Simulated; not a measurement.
# ZnCl2, ωPBEh: a self-consistent calculation at fixed positions

Program: an electronic-structure code (development build), plane waves with its own PAW datasets. The cell is a known structure type with other elements put in, at an estimated volume. It was generated, and needn't be a real material.

## Input

Lengths are in Å, energies in eV and positions fractional. Keys for the starting density, mixing and convergence are left out.

```yaml
crystal:
  lattice:
    - [3.767535, 0.0, 0.0]
    - [-1.883767, 3.262781, 0.0]
    - [0.0, -2.175184, 6.000501]
  atoms:
    - { symbol: Zn, position: [0.0, 0.0, 0.0] }
    - { symbol: Cl, position: [0.25, 0.5, 0.75] }
    - { symbol: Cl, position: [0.75, 0.5, 0.25] }
kpoints:
  mp_grid: { grid: [4, 4, 2], shift: [0, 0, 0] }
magnetization:
  spin_polarized: false
scf:
  occupations: { method: fermi_dirac, width: 0.0765 }
hamiltonian:
  pseudopotentials: { kind: paw }
  xc: wpbeh
basis:
  ecutwfc: 420
```

## Result

The hybrid ran on the mesh above. Its free energy and density were then corrected to a 6×6×3 mesh, by adding the change that a PBE run showed between the two meshes.

- Free energy: -5484.0371 eV per cell, -1828.0124 eV per atom (its zero depends on the PAW datasets)
- Valence electrons: 26
- k-points at the start of the run: 14
- Spin: not polarised

Electrons near each atom are the smooth valence density's integral over a sphere (radii in Å: Zn 1.40, Cl 1.28). The spheres may overlap, only waves up to 11 Å⁻¹ are summed, and the values aren't ionic charges.

| Atom | Electrons |
|---|---|
| Zn 1 | 10.77 |
| Cl 2 | 6.16 |
| Cl 3 | 6.16 |

Long-wave Fourier components of the smooth valence density, as the integral over the cell of the density times exp(-iG·r), in electrons:

| h k l | d, Å | Re | Im |
|---|---|---|---|
| 0 0 1 | 6.000 | 10.6 | 0.00 |
| 1 0 0 | 3.211 | 8.59 | 0.00 |
| 1 -1 0 | 3.211 | 8.59 | 0.00 |
| 0 1 -1 | 3.211 | 8.59 | 0.00 |
| 1 0 -1 | 3.067 | 1.21 | 0.00 |
| 1 -1 1 | 3.067 | 1.21 | 0.00 |
| 0 1 0 | 3.067 | 1.21 | 0.00 |
| 0 0 2 | 3.000 | 1.39 | 0.00 |
| 1 -1 -1 | 2.642 | 13.5 | 0.00 |
| 0 1 -2 | 2.642 | 13.5 | 0.00 |
| 1 0 1 | 2.642 | 13.5 | 0.00 |
| 1 0 -2 | 2.418 | 7.30 | 0.00 |
| 1 -1 2 | 2.418 | 7.30 | 0.00 |
| 0 1 1 | 2.418 | 7.30 | 0.00 |

This state isn't known to be the ground state.
